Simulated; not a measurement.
# PrCo2B2, r2SCAN: a self-consistent calculation at fixed positions

Program: an electronic-structure code (development build), plane waves with its own PAW datasets. The cell matches entry 1511003 of the Crystallography Open Database, at 1.012 times its volume per atom.

## Input

Lengths are in Å, energies in eV and positions fractional. Keys for the starting density, mixing and convergence are left out.

```yaml
crystal:
  lattice:
    - [0.0, 3.612866, 0.0]
    - [3.612866, 0.0, 0.0]
    - [1.806433, 1.806433, -4.995363]
  atoms:
    - { symbol: Pr, position: [0.0, 0.0, 0.0] }
    - { symbol: Co, position: [0.75, 0.25, 0.5] }
    - { symbol: Co, position: [0.25, 0.75, 0.5] }
    - { symbol: B, position: [0.375, 0.375, 0.25] }
    - { symbol: B, position: [0.625, 0.625, 0.75] }
kpoints:
  mp_grid: { grid: [5, 5, 4], shift: [0.0, 0.0, 0.0] }
magnetization:
  spin_polarized: false
scf:
  occupations: { method: fermi_dirac }
  lower_state_search: standard
hamiltonian:
  pseudopotentials: { kind: paw }
  xc: r2scan
basis:
  ecutwfc: 500
```

## Result

- Free energy: -17524.8458 eV per cell, -3504.9692 eV per atom (its zero depends on the PAW datasets)
- Energy extrapolated to zero smearing: -17524.6973 eV per cell
- Valence electrons: 53
- k-points at the start of the run: 33
- Spin: not polarised

Electrons near each atom are the smooth valence density's integral over a sphere (radii in Å: Pr 1.40, Co 1.39, B 1.15). The spheres may overlap, only waves up to 11 Å⁻¹ are summed, and the values aren't ionic charges.

| Atom | Electrons |
|---|---|
| Pr 1 | 10.52 |
| Co 2 | 17.02 |
| Co 3 | 17.02 |
| B 4 | 2.70 |
| B 5 | 2.70 |

Long-wave Fourier components of the smooth valence density, as its integral over the cell times exp(-iG·r), in electrons:

| h k l | d, Å | Re | Im |
|---|---|---|---|
| 0 0 1 | 4.995 | -21.0 | 0.00 |
| 0 1 0 | 3.397 | 4.24 | 0.00 |
| 0 1 1 | 3.397 | 4.24 | 0.00 |
| 1 0 0 | 3.397 | 4.24 | 0.00 |
| 1 0 1 | 3.397 | 4.24 | 0.00 |
| 1 1 1 | 2.555 | -16.8 | 0.00 |
| 1 -1 0 | 2.555 | -16.8 | 0.00 |
| 0 0 2 | 2.498 | 24.6 | 0.00 |
| 0 1 2 | 2.449 | 5.16 | 0.00 |
| 0 1 -1 | 2.449 | 5.16 | 0.00 |
| 1 0 2 | 2.449 | 5.16 | 0.00 |
| 1 0 -1 | 2.449 | 5.16 | 0.00 |
| 1 1 0 | 2.275 | 24.5 | 0.00 |
| 1 1 2 | 2.275 | 24.5 | 0.00 |

This state isn't known to be the ground state.
